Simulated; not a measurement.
# Os2Mo6, PBE: a self-consistent calculation at fixed positions

Program: an electronic-structure code (development build), plane waves with its own PAW datasets. The cell is disordered. It was generated, and needn't be a real material.

## Input

Lengths are in Å, energies in eV and positions fractional. Keys for the starting density, mixing and convergence are left out.

```yaml
crystal:
  lattice:
    - [5.303761, 0.336932, 0.376429]
    - [0.66975, 5.84269, -0.061799]
    - [-0.175268, 0.623979, 4.37627]
  atoms:
    - { symbol: Os, position: [0.246146, 0.305972, 0.369274] }
    - { symbol: Os, position: [0.171973, 0.99181, 0.14278] }
    - { symbol: Mo, position: [0.456023, 0.253294, 0.839554] }
    - { symbol: Mo, position: [0.891053, 0.59775, 0.549611] }
    - { symbol: Mo, position: [0.171134, 0.628508, 0.967346] }
    - { symbol: Mo, position: [0.681697, 0.528513, 0.077665] }
    - { symbol: Mo, position: [0.685236, 0.948115, 0.209222] }
    - { symbol: Mo, position: [0.91589, 0.06897, 0.655194] }
kpoints:
  mp_grid: { grid: [4, 3, 4], shift: [0.5, 0.0, 0.5] }
magnetization:
  spin_polarized: false
scf:
  occupations: { method: fermi_dirac }
  lower_state_search: "off"
hamiltonian:
  pseudopotentials: { kind: paw }
  xc: pbe
basis:
  ecutwfc: 420
```

## Result

- Free energy: -52496.5271 eV per cell, -6562.0659 eV per atom (its zero depends on the PAW datasets)
- Energy extrapolated to zero smearing: -52496.3888 eV per cell
- Valence electrons: 116
- k-points at the start of the run: 24
- Spin: not polarised

Electrons near each atom are the smooth valence density's integral over a sphere (radii in Å: Os 1.40, Mo 1.40). The spheres may overlap, only waves up to 11 Å⁻¹ are summed, and the values aren't ionic charges.

| Atom | Electrons |
|---|---|
| Os 1 | 15.59 |
| Os 2 | 15.44 |
| Mo 3 | 13.35 |
| Mo 4 | 13.13 |
| Mo 5 | 13.24 |
| Mo 6 | 12.91 |
| Mo 7 | 13.07 |
| Mo 8 | 12.92 |

Long-wave Fourier components of the smooth valence density, as its integral over the cell times exp(-iG·r), in electrons:

| h k l | d, Å | Re | Im |
|---|---|---|---|
| 0 1 0 | 5.748 | 1.16 | -7.57 |
| 1 0 0 | 5.244 | 10.3 | -4.19 |
| 0 0 1 | 4.388 | 11.1 | -10.5 |
| 1 1 0 | 4.256 | -8.97 | 11.2 |
| 0 1 1 | 3.710 | 4.34 | 1.42 |
| 1 -1 0 | 3.580 | 15.6 | -11.7 |
| 1 0 1 | 3.396 | -17.1 | -3.00 |
| 1 0 -1 | 3.336 | -7.33 | -9.00 |
| 0 1 -1 | 3.302 | -4.68 | 13.6 |
| 1 1 1 | 3.227 | 3.57 | 9.54 |
| 1 1 -1 | 2.908 | 22.8 | -9.86 |
| 0 2 0 | 2.874 | 14.4 | -11.2 |
| 1 -1 -1 | 2.863 | -9.13 | -2.11 |
| 1 2 0 | 2.726 | 16.2 | 2.55 |

This state isn't known to be the ground state.
